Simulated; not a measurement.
# Pt6C2, a composed functional: a self-consistent calculation at fixed positions

Program: an electronic-structure code (development build), plane waves with its own PAW datasets. The cell is a known structure type with other elements put in, then strained and with its atoms displaced. It was generated, and needn't be a real material.

## Input

Lengths are in Å, energies in eV and positions fractional. Keys for the starting density, mixing and convergence are left out.

```yaml
crystal:
  lattice:
    - [5.073027, -0.032637, 0.066185]
    - [-2.564778, 4.276966, -0.146121]
    - [-2.483331, 1.313082, 4.800774]
  atoms:
    - { symbol: Pt, position: [0.596931, 0.7688, 0.741257] }
    - { symbol: Pt, position: [0.248774, 0.086451, 0.751248] }
    - { symbol: Pt, position: [0.932367, 0.419816, 0.75877] }
    - { symbol: Pt, position: [0.395995, 0.229541, 0.261514] }
    - { symbol: Pt, position: [0.778491, 0.898661, 0.277923] }
    - { symbol: Pt, position: [0.056429, 0.58478, 0.24073] }
    - { symbol: C, position: [0.996151, 0.010869, 0.990533] }
    - { symbol: C, position: [0.485624, 0.487256, 0.507104] }
kpoints:
  mp_grid: { grid: [3, 3, 2], shift: [0, 0, 0] }
magnetization:
  spin_polarized: false
scf:
  occupations: { method: fermi_dirac }
hamiltonian:
  pseudopotentials: { kind: paw }
  xc:
    exchange: pbe
    correlation: pbe
    exx: { coeff: 0.112, omega: 0.301 }
basis:
  ecutwfc: 420
```

## Result

The hybrid ran on the mesh above. Its free energy and density were then corrected to a 4×4×4 mesh, by adding the change that a PBE run showed between the two meshes.

- Free energy: -75641.9112 eV per cell, -9455.2389 eV per atom (its zero depends on the PAW datasets)
- Valence electrons: 116
- k-points at the start of the run: 10
- Spin: not polarised

Electrons near each atom are the smooth valence density's integral over a sphere (radii in Å: Pt 1.40, C 1.06). The spheres may overlap, only waves up to 11 Å⁻¹ are summed, and the values aren't ionic charges.

| Atom | Electrons |
|---|---|
| Pt 1 | 17.37 |
| Pt 2 | 17.32 |
| Pt 3 | 17.21 |
| Pt 4 | 17.37 |
| Pt 5 | 17.27 |
| Pt 6 | 17.16 |
| C 7 | 4.36 |
| C 8 | 4.16 |

Long-wave Fourier components of the smooth valence density, as its integral over the cell times exp(-iG·r), in electrons:

| h k l | d, Å | Re | Im |
|---|---|---|---|
| 0 0 1 | 4.865 | -2.64 | 0.55 |
| 1 0 0 | 4.149 | 5.78 | 0.00 |
| 0 1 0 | 4.144 | 2.28 | 0.98 |
| 1 -1 -1 | 4.140 | 2.37 | 1.53 |
| 1 -1 0 | 3.839 | 8.62 | -2.94 |
| 1 0 -1 | 3.734 | 7.18 | 1.01 |
| 0 1 1 | 3.597 | 3.54 | -0.53 |
| 0 1 -1 | 2.844 | 0.31 | -1.33 |
| 1 0 1 | 2.785 | 6.10 | -3.60 |
| 1 -1 -2 | 2.739 | 2.18 | 0.16 |
| 2 -1 -1 | 2.536 | -19.9 | 1.07 |
| 1 -2 -1 | 2.489 | -20.5 | -0.08 |
| 1 -1 1 | 2.485 | -6.87 | -2.77 |
| 1 1 0 | 2.464 | -27.5 | -0.01 |

This state isn't known to be the ground state.
